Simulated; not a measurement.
# Ru2F6, PBE with spin-orbit coupling: a self-consistent calculation at fixed positions

Program: an electronic-structure code (development build), plane waves with its own PAW datasets. The cell is strained, with displaced atoms. It was generated, and needn't be a real material.

## Input

Lengths are in Å, energies in eV and positions fractional. Keys for the starting density, mixing and convergence are left out.

```yaml
crystal:
  lattice:
    - [-0.064665, -2.835924, 4.132086]
    - [2.451603, -1.650211, -4.174988]
    - [3.176243, 1.633559, 4.078462]
  atoms:
    - { symbol: Ru, position: [0.994039, 0.990866, 0.993094], spin: 2, spin_axis: [0.58588, 0.30132, 0.7523] }
    - { symbol: Ru, position: [0.508388, 0.4985, 0.493329], spin: 2, spin_axis: [0.58588, 0.30132, 0.7523] }
    - { symbol: F, position: [0.407387, 0.89253, 0.734041] }
    - { symbol: F, position: [0.094179, 0.246295, 0.7618] }
    - { symbol: F, position: [0.749001, 0.596075, 0.750874] }
    - { symbol: F, position: [0.601014, 0.106867, 0.246222] }
    - { symbol: F, position: [0.911385, 0.754685, 0.250974] }
    - { symbol: F, position: [0.255262, 0.399331, 0.251064] }
kpoints:
  mp_grid: { grid: [4, 4, 4], shift: [0.0, 0.0, 0.0] }
magnetization:
  noncollinear: true
  spin_orbit: true
scf:
  occupations: { method: methfessel_paxton, width: 0.1288 }
hamiltonian:
  pseudopotentials: { kind: paw_fr }
  xc: pbe
basis:
  ecutwfc: 420
```

## Result

- Free energy: -16606.5188 eV per cell, -2075.8149 eV per atom (its zero depends on the PAW datasets)
- Energy extrapolated to zero smearing: -16606.5191 eV per cell
- Valence electrons: 74
- k-points at the start of the run: 64
- Spin: spinor wavefunctions
- Total spin moment of the cell: about (1.6, 0.8, 0.8) μB

Electrons near each atom are the smooth valence density's integral over a sphere (radii in Å: Ru 1.40, F 0.96). The spheres may overlap, only waves up to 11 Å⁻¹ are summed, and the values aren't ionic charges. The spin moments are the program's own, under a smooth weight round each atom that overlaps its neighbours', so an atom can show some of a neighbour's spin and they needn't add up to the total.

| Atom | Electrons | Spin moment (x, y, z), μB |
|---|---|---|
| Ru 1 | 15.20 | 0.55, 0.30, 0.27 |
| Ru 2 | 15.23 | 0.57, 0.28, 0.27 |
| F 3 | 6.68 | 0.07, 0.04, 0.04 |
| F 4 | 6.72 | 0.11, 0.06, 0.05 |
| F 5 | 6.72 | 0.11, 0.06, 0.05 |
| F 6 | 6.69 | 0.09, 0.04, 0.04 |
| F 7 | 6.71 | 0.10, 0.05, 0.05 |
| F 8 | 6.70 | 0.10, 0.05, 0.05 |

Long-wave Fourier components of the smooth valence density, as its integral over the cell times exp(-iG·r), in electrons:

| h k l | d, Å | Re | Im |
|---|---|---|---|
| 0 0 1 | 4.681 | -0.06 | -0.03 |
| 0 1 0 | 4.274 | -0.07 | 0.44 |
| 1 0 0 | 4.162 | -0.03 | 1.14 |
| 1 -1 1 | 4.132 | -0.35 | 0.69 |
| 1 -1 0 | 3.781 | 24.2 | -0.86 |
| 0 1 -1 | 3.693 | 24.1 | -0.94 |
| 1 0 1 | 3.690 | 24.0 | 0.86 |
| 0 1 1 | 2.801 | 15.4 | 0.43 |
| 1 0 -1 | 2.739 | 16.9 | -0.58 |
| 1 -1 2 | 2.687 | 14.9 | 2.57 |
| 1 -2 1 | 2.555 | 0.87 | -0.27 |
| 1 1 0 | 2.540 | 2.71 | 0.59 |
| 2 -1 1 | 2.505 | 1.21 | 0.39 |
| 1 -1 -1 | 2.407 | 1.38 | 0.59 |

This state isn't known to be the ground state.
